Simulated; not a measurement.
# Li3NdGe2, r2SCAN: a self-consistent calculation at fixed positions

Program: an electronic-structure code (development build), plane waves with its own PAW datasets. The cell is a known structure type with other elements put in, at an estimated volume. It was generated, and needn't be a real material.

## Input

Lengths are in Å, energies in eV and positions fractional. Keys for the starting density, mixing and convergence are left out.

```yaml
crystal:
  lattice:
    - [2.118359, 3.669103, 0.0]
    - [-2.118359, 3.669103, 0.0]
    - [0.0, 0.0, 6.748415]
  atoms:
    - { symbol: Li, position: [0.3333, 0.3334, 0.641] }
    - { symbol: Li, position: [0.6667, 0.6666, 0.359] }
    - { symbol: Li, position: [0.0, 0.0, 0.5] }
    - { symbol: Nd, position: [0.0, 0.0, 0.0] }
    - { symbol: Ge, position: [0.3333, 0.3334, 0.25062] }
    - { symbol: Ge, position: [0.6667, 0.6666, 0.74938] }
kpoints:
  mp_grid: { grid: [5, 5, 3], shift: [0.0, 0.0, 0.0] }
magnetization:
  spin_polarized: false
scf:
  occupations: { method: cold, width: 0.1036 }
hamiltonian:
  pseudopotentials: { kind: paw }
  xc: r2scan
basis:
  ecutwfc: 500
```

## Result

- Free energy: -16566.4848 eV per cell, -2761.0808 eV per atom (its zero depends on the PAW datasets)
- Energy extrapolated to zero smearing: -16566.4743 eV per cell
- Valence electrons: 51
- k-points at the start of the run: 38 (the crystal's symmetry wasn't imposed)
- Spin: not polarised

Electrons near each atom are the smooth valence density's integral over a sphere (radii in Å: Li 1.40, Nd 1.40, Ge 1.40). The spheres may overlap, only waves up to 11 Å⁻¹ are summed, and the values aren't ionic charges.

| Atom | Electrons |
|---|---|
| Li 1 | 3.04 |
| Li 2 | 3.04 |
| Li 3 | 2.73 |
| Nd 4 | 11.52 |
| Ge 5 | 13.05 |
| Ge 6 | 13.05 |

Long-wave Fourier components of the smooth valence density, as its integral over the cell times exp(-iG·r), in electrons:

| h k l | d, Å | Re | Im |
|---|---|---|---|
| 0 0 1 | 6.748 | 5.67 | 0.00 |
| 0 1 0 | 3.669 | -2.76 | 0.00 |
| 1 0 0 | 3.669 | -2.75 | 0.00 |
| 1 1 0 | 3.669 | -2.75 | 0.00 |
| 0 0 2 | 3.374 | -12.2 | 0.00 |
| 0 1 1 | 3.224 | -8.52 | 0.00 |
| 0 1 -1 | 3.224 | 21.3 | 0.00 |
| 1 0 1 | 3.224 | -8.51 | 0.00 |
| 1 0 -1 | 3.224 | 21.3 | 0.00 |
| 1 1 1 | 3.224 | 21.3 | 0.00 |
| 1 1 -1 | 3.224 | -8.52 | 0.00 |
| 0 1 2 | 2.484 | 12.7 | 0.00 |
| 0 1 -2 | 2.484 | 18.3 | 0.00 |
| 1 0 2 | 2.484 | 12.7 | 0.00 |

This state isn't known to be the ground state.
